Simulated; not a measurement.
# BrCu, a composed functional: a self-consistent calculation at fixed positions

Program: an electronic-structure code (development build), plane waves with its own PAW datasets. The cell is a crystal's, with a point defect. It was generated, and needn't be a real material.

## Input

Lengths are in Å, energies in eV and positions fractional. Keys for the starting density, mixing and convergence are left out.

```yaml
crystal:
  lattice:
    - [-0.060086, 2.906908, 2.904333]
    - [2.956754, -0.033365, 2.877612]
    - [2.86979, 2.793223, 0.053599]
  atoms:
    - { symbol: Br, position: [0.015345, 0.933967, 0.016358] }
    - { symbol: Cu, position: [0.272922, 0.242474, 0.23799] }
kpoints:
  mp_grid: { grid: [3, 3, 4], shift: [0, 0, 0] }
magnetization:
  spin_polarized: false
scf:
  occupations: { method: fermi_dirac, width: 0.0584 }
hamiltonian:
  pseudopotentials: { kind: paw }
  xc: { preset: r2scan0, exx: 0.053 }
basis:
  ecutwfc: 500
```

## Result

The hybrid ran on the mesh above. Its free energy and density were then corrected to a 5×5×6 mesh, by adding the change that an r2SCAN run showed between the two meshes.

- Free energy: -9424.1822 eV per cell, -4712.0911 eV per atom (its zero depends on the PAW datasets)
- Valence electrons: 26
- k-points at the start of the run: 19
- Spin: not polarised

Electrons near each atom are the smooth valence density's integral over a sphere (radii in Å: Br 1.40, Cu 1.40). The spheres may overlap, only waves up to 11 Å⁻¹ are summed, and the values aren't ionic charges.

| Atom | Electrons |
|---|---|
| Br 1 | 6.22 |
| Cu 2 | 18.36 |

Long-wave Fourier components of the smooth valence density, as its integral over the cell times exp(-iG·r), in electrons:

| h k l | d, Å | Re | Im |
|---|---|---|---|
| 1 0 0 | 3.414 | 1.30 | -15.6 |
| 0 1 0 | 3.371 | 3.86 | -13.9 |
| 1 1 1 | 3.323 | 3.62 | 16.0 |
| 0 0 1 | 3.240 | 4.35 | -15.4 |
| 0 1 1 | 2.940 | -11.8 | -0.91 |
| 1 1 0 | 2.863 | -11.8 | 2.21 |
| 1 0 1 | 2.863 | -11.7 | 0.46 |
| 1 -1 0 | 2.106 | 12.6 | -2.74 |
| 1 2 1 | 2.062 | 12.5 | 0.80 |
| 2 1 1 | 2.054 | 12.5 | -1.84 |
| 1 0 -1 | 2.041 | 12.3 | -2.55 |
| 1 1 2 | 2.001 | 12.3 | 0.70 |
| 0 1 -1 | 1.996 | 12.2 | 0.02 |
| 0 2 1 | 1.790 | -1.52 | 10.6 |

This state isn't known to be the ground state.
